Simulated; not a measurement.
# Rb8Cl6Na, PBE: a self-consistent calculation at fixed positions

Program: an electronic-structure code (development build), plane waves with its own PAW datasets. The system is an isolated atom, molecule or cluster in a periodic box.

## Input

Lengths are in Å, energies in eV and positions fractional. Keys for the starting density, mixing and convergence are left out.

```yaml
crystal:
  lattice:
    - [18.674363, 0.0, 0.0]
    - [0.0, 18.002032, 0.0]
    - [0.0, 0.0, 17.79169]
  atoms:
    - { symbol: Rb, position: [0.599278831, 0.545367271, 0.714745938] }
    - { symbol: Rb, position: [0.564204034, 0.661934959, 0.33935671] }
    - { symbol: Rb, position: [0.573019914, 0.281921052, 0.428437603] }
    - { symbol: Rb, position: [0.271771085, 0.502723421, 0.532847639] }
    - { symbol: Rb, position: [0.728228915, 0.500334844, 0.481813964] }
    - { symbol: Cl, position: [0.412781596, 0.374182821, 0.476554216] }
    - { symbol: Cl, position: [0.587186892, 0.611517226, 0.52428379] }
    - { symbol: Cl, position: [0.429706893, 0.521729525, 0.634803569] }
    - { symbol: Cl, position: [0.5715738, 0.464558865, 0.378351173] }
    - { symbol: Cl, position: [0.408270258, 0.589409586, 0.43055898] }
    - { symbol: Cl, position: [0.593462396, 0.407695835, 0.578965313] }
    - { symbol: Na, position: [0.492332235, 0.495499679, 0.503535729] }
    - { symbol: Rb, position: [0.429854887, 0.718078948, 0.572407696] }
    - { symbol: Rb, position: [0.446288994, 0.322254272, 0.663732356] }
    - { symbol: Rb, position: [0.394770962, 0.450439465, 0.285254062] }
kpoints:
  mp_grid: { grid: [1, 1, 1], shift: [0.0, 0.0, 0.0] }
magnetization:
  spin_polarized: false
scf:
  occupations: { method: fermi_dirac }
  lower_state_search: "off"
hamiltonian:
  pseudopotentials: { kind: paw }
  xc: pbe
basis:
  ecutwfc: 420
```

## Result

- Free energy: -34119.8665 eV per cell, -2274.6578 eV per atom (its zero depends on the PAW datasets)
- Energy extrapolated to zero smearing: -34119.6747 eV per cell
- Valence electrons: 123
- k-points at the start of the run: 1
- Spin: not polarised

Electrons near each atom are the smooth valence density's integral over a sphere (radii in Å: Rb 1.40, Cl 1.28, Na 1.40). The spheres may overlap, only waves up to 11 Å⁻¹ are summed, and the values aren't ionic charges.

| Atom | Electrons |
|---|---|
| Rb 1 | 7.42 |
| Rb 2 | 7.42 |
| Rb 3 | 7.42 |
| Rb 4 | 7.42 |
| Rb 5 | 7.42 |
| Cl 6 | 6.18 |
| Cl 7 | 6.19 |
| Cl 8 | 6.19 |
| Cl 9 | 6.18 |
| Cl 10 | 6.19 |
| Cl 11 | 6.18 |
| Na 12 | 8.36 |
| Rb 13 | 7.42 |
| Rb 14 | 7.42 |
| Rb 15 | 7.42 |

Long-wave Fourier components of the smooth valence density, as its integral over the cell times exp(-iG·r), in electrons:

| h k l | d, Å | Re | Im |
|---|---|---|---|
| 1 0 0 | 18.674 | -93.3 | 0.07 |
| 0 1 0 | 18.002 | -90.4 | -1.85 |
| 0 0 1 | 17.792 | -90.4 | 1.91 |
| 1 1 0 | 12.960 | 64.6 | 1.64 |
| 1 -1 0 | 12.960 | 65.9 | -1.96 |
| 1 0 1 | 12.881 | 67.5 | -1.75 |
| 1 0 -1 | 12.881 | 65.6 | 1.23 |
| 0 1 1 | 12.654 | 66.6 | -0.09 |
| 0 1 -1 | 12.654 | 65.2 | 2.42 |
| 1 1 1 | 10.476 | -46.6 | 0.37 |
| 1 1 -1 | 10.476 | -49.6 | -2.10 |
| 1 -1 1 | 10.476 | -38.9 | 1.82 |
| 1 -1 -1 | 10.476 | -47.2 | 1.13 |
| 2 0 0 | 9.337 | 39.3 | -0.08 |

This state isn't known to be the ground state.
